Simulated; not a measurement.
# Cr2O4, PBE +U: a self-consistent calculation at fixed positions

Program: an electronic-structure code (development build), plane waves with its own PAW datasets. The cell is a known structure type with other elements put in, at an estimated volume. It was generated, and needn't be a real material.

## Input

Lengths are in Å, energies in eV and positions fractional. Keys for the starting density, mixing and convergence are left out.

```yaml
crystal:
  lattice:
    - [4.39419489, 0.0, 0.0]
    - [0.0, 4.39419489, 0.0]
    - [0.0, 0.0, 2.88853138]
  atoms:
    - { symbol: Cr, position: [0.0, 0.0, 0.0], spin: 2.0 }
    - { symbol: Cr, position: [0.5, 0.5, 0.5], spin: 2.0 }
    - { symbol: O, position: [0.304, 0.304, 0.0] }
    - { symbol: O, position: [0.696, 0.696, 0.0] }
    - { symbol: O, position: [0.804, 0.196, 0.5] }
    - { symbol: O, position: [0.196, 0.804, 0.5] }
kpoints:
  mp_grid: { grid: [4, 4, 6], shift: [0.5, 0.5, 0.0] }
magnetization:
  spin_polarized: true
scf:
  occupations: { method: fermi_dirac, width: 0.0447 }
hamiltonian:
  pseudopotentials: { kind: paw }
  xc: pbe
  hubbard:
    projectors: all-electron-ortho-atomic
    sites: [{ species: Cr, l: d, u_eff: 2.82 }]
basis:
  ecutwfc: 420
```

## Result

- Free energy: -9021.9924 eV per cell, -1503.6654 eV per atom (its zero depends on the PAW datasets)
- Energy extrapolated to zero smearing: -9021.9895 eV per cell
- Valence electrons: 52
- k-points at the start of the run: 12
- Spin: collinear
- Total spin moment of the cell: about 4.0 μB

Electrons near each atom are the smooth valence density's integral over a sphere (radii in Å: Cr 1.40, O 0.95). The spheres may overlap, only waves up to 11 Å⁻¹ are summed, and the values aren't ionic charges. The spin moments are the program's own, from other spheres that don't overlap.

| Atom | Electrons | Spin moment, μB |
|---|---|---|
| Cr 1 | 14.87 | 1.92 |
| Cr 2 | 14.87 | 1.92 |
| O 3 | 5.77 | -0.18 |
| O 4 | 5.77 | -0.18 |
| O 5 | 5.77 | -0.18 |
| O 6 | 5.77 | -0.18 |

Long-wave Fourier components of the smooth valence density, as its integral over the cell times exp(-iG·r), in electrons:

| h k l | d, Å | Re | Im |
|---|---|---|---|
| 1 1 0 | 3.107 | 20.8 | 0.00 |
| 1 -1 0 | 3.107 | 20.8 | 0.00 |
| 0 1 1 | 2.414 | 10.7 | 0.00 |
| 0 1 -1 | 2.414 | 10.7 | 0.00 |
| 1 0 1 | 2.414 | 10.7 | 0.00 |
| 1 0 -1 | 2.414 | 10.7 | 0.00 |
| 0 2 0 | 2.197 | 3.91 | 0.00 |
| 2 0 0 | 2.197 | 3.91 | 0.00 |
| 1 1 1 | 2.116 | -11.6 | 0.00 |
| 1 1 -1 | 2.116 | -11.6 | 0.00 |
| 1 -1 1 | 2.116 | 11.6 | 0.00 |
| 1 -1 -1 | 2.116 | 11.6 | 0.00 |
| 1 2 0 | 1.965 | 7.04 | 0.00 |
| 1 -2 0 | 1.965 | -7.04 | 0.00 |

This state isn't known to be the ground state.
